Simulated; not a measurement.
# I2O6Li2, PBE: a self-consistent calculation at fixed positions

Program: an electronic-structure code (development build), plane waves with its own PAW datasets. The cell matches entry 1529711 of the Crystallography Open Database, at 0.990 times its volume per atom.

## Input

Lengths are in Å, energies in eV and positions fractional. Keys for the starting density, mixing and convergence are left out.

```yaml
crystal:
  lattice:
    - [2.733054, 4.733785, 0.0]
    - [-2.733054, 4.733785, 0.0]
    - [0.0, 0.0, 5.16011]
  atoms:
    - { symbol: I, position: [0.3333, 0.3334, 0.25] }
    - { symbol: I, position: [0.6666, 0.6667, 0.75] }
    - { symbol: O, position: [0.33, 0.67, 0.0] }
    - { symbol: O, position: [0.33, 0.0, 0.5] }
    - { symbol: O, position: [0.0, 0.33, 0.0] }
    - { symbol: O, position: [0.67, 0.33, 0.5] }
    - { symbol: O, position: [0.67, 0.0, 0.0] }
    - { symbol: O, position: [0.0, 0.67, 0.5] }
    - { symbol: Li, position: [0.0, 0.0, 0.25] }
    - { symbol: Li, position: [0.0, 0.0, 0.75] }
kpoints:
  mp_grid: { grid: [4, 4, 4], shift: [0.0, 0.0, 0.5] }
magnetization:
  spin_polarized: false
scf:
  occupations: { method: fermi_dirac }
  lower_state_search: "off"
hamiltonian:
  pseudopotentials: { kind: paw }
  xc: pbe
basis:
  ecutwfc: 420
```

## Result

- Free energy: -18830.7737 eV per cell, -1883.0774 eV per atom (its zero depends on the PAW datasets)
- Energy extrapolated to zero smearing: -18830.7654 eV per cell
- Valence electrons: 76
- k-points at the start of the run: 20
- Spin: not polarised

Electrons near each atom are the smooth valence density's integral over a sphere (radii in Å: I 1.40, O 0.95, Li 1.40). The spheres may overlap, only waves up to 11 Å⁻¹ are summed, and the values aren't ionic charges.

| Atom | Electrons |
|---|---|
| I 1 | 14.72 |
| I 2 | 14.72 |
| O 3 | 5.53 |
| O 4 | 5.53 |
| O 5 | 5.53 |
| O 6 | 5.53 |
| O 7 | 5.53 |
| O 8 | 5.53 |
| Li 9 | 2.95 |
| Li 10 | 2.95 |

Long-wave Fourier components of the smooth valence density, as the integral over the cell of the density times exp(-iG·r), in electrons:

| h k l | d, Å | Re | Im |
|---|---|---|---|
| 0 1 0 | 4.734 | -8.06 | 0.00 |
| 1 0 0 | 4.734 | -8.06 | 0.00 |
| 1 1 0 | 4.734 | -8.05 | 0.00 |
| 0 1 1 | 3.488 | -18.8 | 0.01 |
| 0 1 -1 | 3.488 | 18.8 | -0.01 |
| 1 0 1 | 3.488 | -18.8 | -0.01 |
| 1 0 -1 | 3.488 | 18.8 | 0.01 |
| 1 1 1 | 3.488 | 18.8 | 0.00 |
| 1 1 -1 | 3.488 | -18.8 | 0.00 |
| 1 -1 0 | 2.733 | 9.24 | 0.01 |
| 1 2 0 | 2.733 | 9.24 | -0.01 |
| 2 1 0 | 2.733 | 9.24 | 0.01 |
| 0 0 2 | 2.580 | 3.03 | 0.00 |
| 1 -1 1 | 2.415 | 0.00 | 19.4 |

This state isn't known to be the ground state.
